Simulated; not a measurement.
# Li4In2Zr, PBE: a self-consistent calculation at fixed positions

Program: an electronic-structure code (development build), plane waves with its own PAW datasets. The cell is a known structure type with other elements put in, at an estimated volume. It was generated, and needn't be a real material.

## Input

Lengths are in Å, energies in eV and positions fractional. Keys for the starting density, mixing and convergence are left out.

```yaml
crystal:
  lattice:
    - [5.005092, 0.0, 0.0]
    - [-2.502546, 4.334538, 0.0]
    - [-2.502546, 1.444846, 6.425195]
  atoms:
    - { symbol: Li, position: [0.787, 0.213, 0.361] }
    - { symbol: Li, position: [0.213, 0.787, 0.639] }
    - { symbol: Li, position: [0.927, 0.073, 0.781] }
    - { symbol: Li, position: [0.073, 0.927, 0.219] }
    - { symbol: In, position: [0.635, 0.365, 0.905] }
    - { symbol: In, position: [0.365, 0.635, 0.095] }
    - { symbol: Zr, position: [0.5, 0.5, 0.5] }
kpoints:
  mp_grid: { grid: [4, 4, 3], shift: [0.5, 0.5, 0.5] }
magnetization:
  spin_polarized: false
scf:
  occupations: { method: fermi_dirac, width: 0.0474 }
  lower_state_search: "off"
hamiltonian:
  pseudopotentials: { kind: paw }
  xc: pbe
basis:
  ecutwfc: 420
```

## Result

- Free energy: -16197.3226 eV per cell, -2313.9032 eV per atom (its zero depends on the PAW datasets)
- Energy extrapolated to zero smearing: -16197.3088 eV per cell
- Valence electrons: 50
- k-points at the start of the run: 16
- Spin: not polarised

Electrons near each atom are the smooth valence density's integral over a sphere (radii in Å: Li 1.40, In 1.40, Zr 1.40). The spheres may overlap, only waves up to 11 Å⁻¹ are summed, and the values aren't ionic charges.

| Atom | Electrons |
|---|---|
| Li 1 | 2.70 |
| Li 2 | 2.70 |
| Li 3 | 2.61 |
| Li 4 | 2.61 |
| In 5 | 11.57 |
| In 6 | 11.57 |
| Zr 7 | 10.07 |

Long-wave Fourier components of the smooth valence density, as its integral over the cell times exp(-iG·r), in electrons:

| h k l | d, Å | Re | Im |
|---|---|---|---|
| 0 0 1 | 6.425 | 6.23 | 0.00 |
| 0 1 0 | 4.229 | -15.8 | 0.00 |
| 1 0 0 | 4.229 | -15.8 | 0.00 |
| 1 -1 -1 | 4.229 | -15.8 | 0.00 |
| 0 1 1 | 3.953 | 4.11 | 0.00 |
| 1 0 -1 | 3.953 | 4.11 | 0.00 |
| 1 -1 0 | 3.953 | 4.10 | 0.00 |
| 0 1 -1 | 3.223 | -8.05 | 0.00 |
| 1 0 1 | 3.223 | -8.05 | 0.00 |
| 1 -1 -2 | 3.223 | -8.03 | 0.00 |
| 0 0 2 | 3.213 | 7.71 | 0.00 |
| 0 1 2 | 2.881 | 2.01 | 0.00 |
| 1 0 -2 | 2.881 | 2.01 | 0.00 |
| 1 -1 1 | 2.881 | 2.02 | 0.00 |

This state isn't known to be the ground state.
